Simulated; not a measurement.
# CsO2Cu3, PBE +U: a self-consistent calculation at fixed positions

Program: an electronic-structure code (development build), plane waves with its own PAW datasets. The cell matches entry 1534985 of the Crystallography Open Database, at 1.019 times its volume per atom.

## Input

Lengths are in Å, energies in eV and positions fractional. Keys for the starting density, mixing and convergence are left out.

```yaml
crystal:
  lattice:
    - [5.28343629, 0.0, 0.0]
    - [-2.64171815, 4.57558666, 0.0]
    - [0.0, 0.0, 5.47665911]
  atoms:
    - { symbol: Cs, position: [0.0, 0.0, 0.5] }
    - { symbol: O, position: [0.3333, 0.6667, 0.19] }
    - { symbol: O, position: [0.6667, 0.3333, 0.81] }
    - { symbol: Cu, position: [0.5, 0.5, 0.0] }
    - { symbol: Cu, position: [0.5, 0.0, 0.0] }
    - { symbol: Cu, position: [0.0, 0.5, 0.0] }
kpoints:
  mp_grid: { grid: [4, 4, 4], shift: [0.0, 0.0, 0.5] }
magnetization:
  spin_polarized: true
scf:
  occupations: { method: fermi_dirac }
hamiltonian:
  pseudopotentials: { kind: paw }
  xc: pbe
  hubbard:
    projectors: all-electron-ortho-atomic
    sites: [{ species: Cu, l: d, u_eff: 1.56 }]
basis:
  ecutwfc: 420
```

## Result

- Free energy: -26679.9387 eV per cell, -4446.6564 eV per atom (its zero depends on the PAW datasets)
- Energy extrapolated to zero smearing: -26679.9386 eV per cell
- Valence electrons: 78
- k-points at the start of the run: 20
- Spin: collinear, with every site's spin moment under 0.01 μB

Electrons near each atom are the smooth valence density's integral over a sphere (radii in Å: Cs 1.40, O 0.95, Cu 1.40). The spheres may overlap, only waves up to 11 Å⁻¹ are summed, and the values aren't ionic charges.

| Atom | Electrons |
|---|---|
| Cs 1 | 6.72 |
| O 2 | 5.67 |
| O 3 | 5.67 |
| Cu 4 | 19.15 |
| Cu 5 | 19.15 |
| Cu 6 | 19.15 |

Long-wave Fourier components of the smooth valence density, as its integral over the cell times exp(-iG·r), in electrons:

| h k l | d, Å | Re | Im |
|---|---|---|---|
| 0 0 1 | 5.477 | 49.9 | 0.00 |
| 1 -1 0 | 4.576 | -16.7 | 0.00 |
| 0 1 0 | 4.576 | -16.7 | 0.00 |
| 1 0 0 | 4.576 | -16.7 | 0.00 |
| 1 -1 1 | 3.511 | -13.3 | 0.00 |
| 1 -1 -1 | 3.511 | -29.0 | 0.00 |
| 0 1 1 | 3.511 | -13.3 | 0.00 |
| 0 1 -1 | 3.511 | -29.0 | 0.00 |
| 1 0 1 | 3.511 | -29.0 | 0.00 |
| 1 0 -1 | 3.511 | -13.3 | 0.00 |
| 0 0 2 | 2.738 | 38.1 | 0.00 |
| 2 -1 0 | 2.642 | -3.40 | 0.00 |
| 1 -2 0 | 2.642 | -3.40 | 0.00 |
| 1 1 0 | 2.642 | -3.40 | 0.00 |

This state isn't known to be the ground state.
